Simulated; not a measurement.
# I2Na2O4H7, a composed functional: a self-consistent calculation at fixed positions

Program: an electronic-structure code (development build), plane waves with its own PAW datasets. The cell is a crystal's, with a point defect. It was generated, and needn't be a real material.

## Input

Lengths are in Å, energies in eV and positions fractional. Keys for the starting density, mixing and convergence are left out.

```yaml
crystal:
  lattice:
    - [5.813153, 0.000257, -0.006553]
    - [-2.893582, 6.307783, 0.019604]
    - [-1.020446, -3.00783, 6.136044]
  atoms:
    - { symbol: I, position: [0.141067, 0.879051, 0.223113] }
    - { symbol: I, position: [0.861605, 0.122634, 0.774177] }
    - { symbol: Na, position: [0.820833, 0.643034, 0.481069] }
    - { symbol: Na, position: [0.183552, 0.359358, 0.516394] }
    - { symbol: O, position: [0.382822, 0.514598, 0.29175] }
    - { symbol: O, position: [0.618982, 0.4871, 0.713678] }
    - { symbol: O, position: [0.219432, 0.721436, 0.713526] }
    - { symbol: O, position: [0.783084, 0.284201, 0.287088] }
    - { symbol: H, position: [0.624184, 0.151898, 0.264425] }
    - { symbol: H, position: [0.210157, 0.743705, 0.849529] }
    - { symbol: H, position: [0.791565, 0.256213, 0.150494] }
    - { symbol: H, position: [0.27161, 0.377842, 0.154647] }
    - { symbol: H, position: [0.724077, 0.623543, 0.847836] }
    - { symbol: H, position: [0.34916, 0.632668, 0.283393] }
    - { symbol: H, position: [0.648085, 0.363335, 0.713434] }
kpoints:
  mp_grid: { grid: [4, 3, 3], shift: [0.0, 0.0, 0.0] }
magnetization:
  spin_polarized: false
scf:
  occupations: { method: fermi_dirac }
  lower_state_search: "off"
hamiltonian:
  pseudopotentials: { kind: paw }
  xc: { exchange: r2scan, correlation: pbesol }
basis:
  ecutwfc: 500
```

## Result

- Free energy: -20453.4702 eV per cell, -1363.5647 eV per atom (its zero depends on the PAW datasets)
- Energy extrapolated to zero smearing: -20453.3658 eV per cell
- Valence electrons: 83
- k-points at the start of the run: 19
- Spin: not polarised

Electrons near each atom are the smooth valence density's integral over a sphere (radii in Å: I 1.40, Na 1.40, O 0.95, H 0.66). The spheres may overlap, only waves up to 11 Å⁻¹ are summed, and the values aren't ionic charges.

| Atom | Electrons |
|---|---|
| I 1 | 15.14 |
| I 2 | 15.07 |
| Na 3 | 8.38 |
| Na 4 | 8.39 |
| O 5 | 6.08 |
| O 6 | 6.09 |
| O 7 | 5.77 |
| O 8 | 6.13 |
| H 9 | 1.14 |
| H 10 | 1.22 |
| H 11 | 1.22 |
| H 12 | 1.07 |
| H 13 | 1.10 |
| H 14 | 1.14 |
| H 15 | 1.12 |

Long-wave Fourier components of the smooth valence density, as its integral over the cell times exp(-iG·r), in electrons:

| h k l | d, Å | Re | Im |
|---|---|---|---|
| 0 0 1 | 6.143 | -15.4 | -0.76 |
| 0 1 0 | 5.671 | -4.41 | -0.44 |
| 0 1 -1 | 5.551 | 6.51 | 0.44 |
| 1 -1 0 | 5.268 | -0.03 | -0.31 |
| 1 0 0 | 4.979 | 17.1 | 0.15 |
| 1 0 -1 | 4.716 | 14.4 | -0.52 |
| 1 -1 1 | 4.107 | -23.0 | 0.34 |
| 1 -1 -1 | 3.899 | 10.2 | -0.85 |
| 0 1 1 | 3.477 | 20.9 | -0.11 |
| 1 1 -1 | 3.404 | 12.8 | -0.60 |
| 0 1 -2 | 3.394 | -17.4 | 1.26 |
| 1 0 1 | 3.357 | -14.9 | 0.34 |
| 1 -2 1 | 3.296 | -21.5 | 0.07 |
| 1 -2 0 | 3.263 | -34.2 | -0.59 |

This state isn't known to be the ground state.
